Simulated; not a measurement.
# Dy4InSi3BNi2, a composed functional: a self-consistent calculation at fixed positions

Program: an electronic-structure code (development build), plane waves with its own PAW datasets. The cell is a crystal's, with a point defect. It was generated, and needn't be a real material.

## Input

Lengths are in Å, energies in eV and positions fractional. Keys for the starting density, mixing and convergence are left out.

```yaml
crystal:
  lattice:
    - [0.00134, 4.144373, 0.006455]
    - [7.552538, -2.069741, -0.009371]
    - [2.197328, -0.009461, -6.511087]
  atoms:
    - { symbol: Dy, position: [0.459277, 0.794521, 0.384196] }
    - { symbol: Dy, position: [0.590243, 0.194338, 0.583176] }
    - { symbol: Dy, position: [0.353597, 0.698809, 0.95194] }
    - { symbol: Dy, position: [0.731225, 0.343053, 0.065227] }
    - { symbol: In, position: [0.024224, 0.939893, 0.976067] }
    - { symbol: Si, position: [0.160197, 0.381129, 0.735491] }
    - { symbol: Si, position: [0.817039, 0.565076, 0.300827] }
    - { symbol: Si, position: [0.02211, 0.142792, 0.272523] }
    - { symbol: B, position: [0.964101, 0.8207, 0.684173] }
    - { symbol: Ni, position: [0.236608, 0.444302, 0.380741] }
    - { symbol: Ni, position: [0.826007, 0.586199, 0.668508] }
kpoints:
  mp_grid: { grid: [5, 3, 3], shift: [0.5, 0.5, 0.5] }
magnetization:
  spin_polarized: false
scf:
  occupations: { method: fermi_dirac }
  lower_state_search: "off"
hamiltonian:
  pseudopotentials: { kind: paw }
  xc: { exchange: { rpbe: 0.51, rpw86: 0.49 }, correlation: lda }
basis:
  ecutwfc: 420
```

## Result

- Free energy: -62452.8961 eV per cell, -5677.5360 eV per atom (its zero depends on the PAW datasets)
- Energy extrapolated to zero smearing: -62452.0250 eV per cell
- Valence electrons: 144
- k-points at the start of the run: 23
- Spin: not polarised

Electrons near each atom are the smooth valence density's integral over a sphere (radii in Å: Dy 1.40, In 1.40, Si 1.40, B 1.15, Ni 1.38). The spheres may overlap, only waves up to 11 Å⁻¹ are summed, and the values aren't ionic charges.

| Atom | Electrons |
|---|---|
| Dy 1 | 18.02 |
| Dy 2 | 18.00 |
| Dy 3 | 18.13 |
| Dy 4 | 18.25 |
| In 5 | 11.68 |
| Si 6 | 3.52 |
| Si 7 | 3.82 |
| Si 8 | 3.48 |
| B 9 | 2.83 |
| Ni 10 | 18.13 |
| Ni 11 | 18.09 |

Long-wave Fourier components of the smooth valence density, as its integral over the cell times exp(-iG·r), in electrons:

| h k l | d, Å | Re | Im |
|---|---|---|---|
| 0 1 0 | 7.155 | -26.6 | 8.60 |
| 0 0 1 | 6.509 | -7.51 | -0.45 |
| 0 1 1 | 5.835 | 1.49 | 8.61 |
| 0 1 -1 | 4.192 | 10.8 | 5.27 |
| 1 0 0 | 3.982 | -14.6 | 4.49 |
| 1 -1 0 | 3.979 | -23.5 | 1.08 |
| 0 2 1 | 3.671 | 25.8 | 10.6 |
| 0 2 0 | 3.577 | -15.6 | 5.62 |
| 1 -1 -1 | 3.543 | -26.6 | -6.22 |
| 1 0 1 | 3.535 | -2.16 | 8.58 |
| 0 1 2 | 3.402 | -21.1 | -1.40 |
| 1 0 -1 | 3.274 | 29.0 | -6.73 |
| 1 -1 1 | 3.264 | 27.6 | -4.77 |
| 0 0 2 | 3.255 | 24.8 | 3.84 |

This state isn't known to be the ground state.
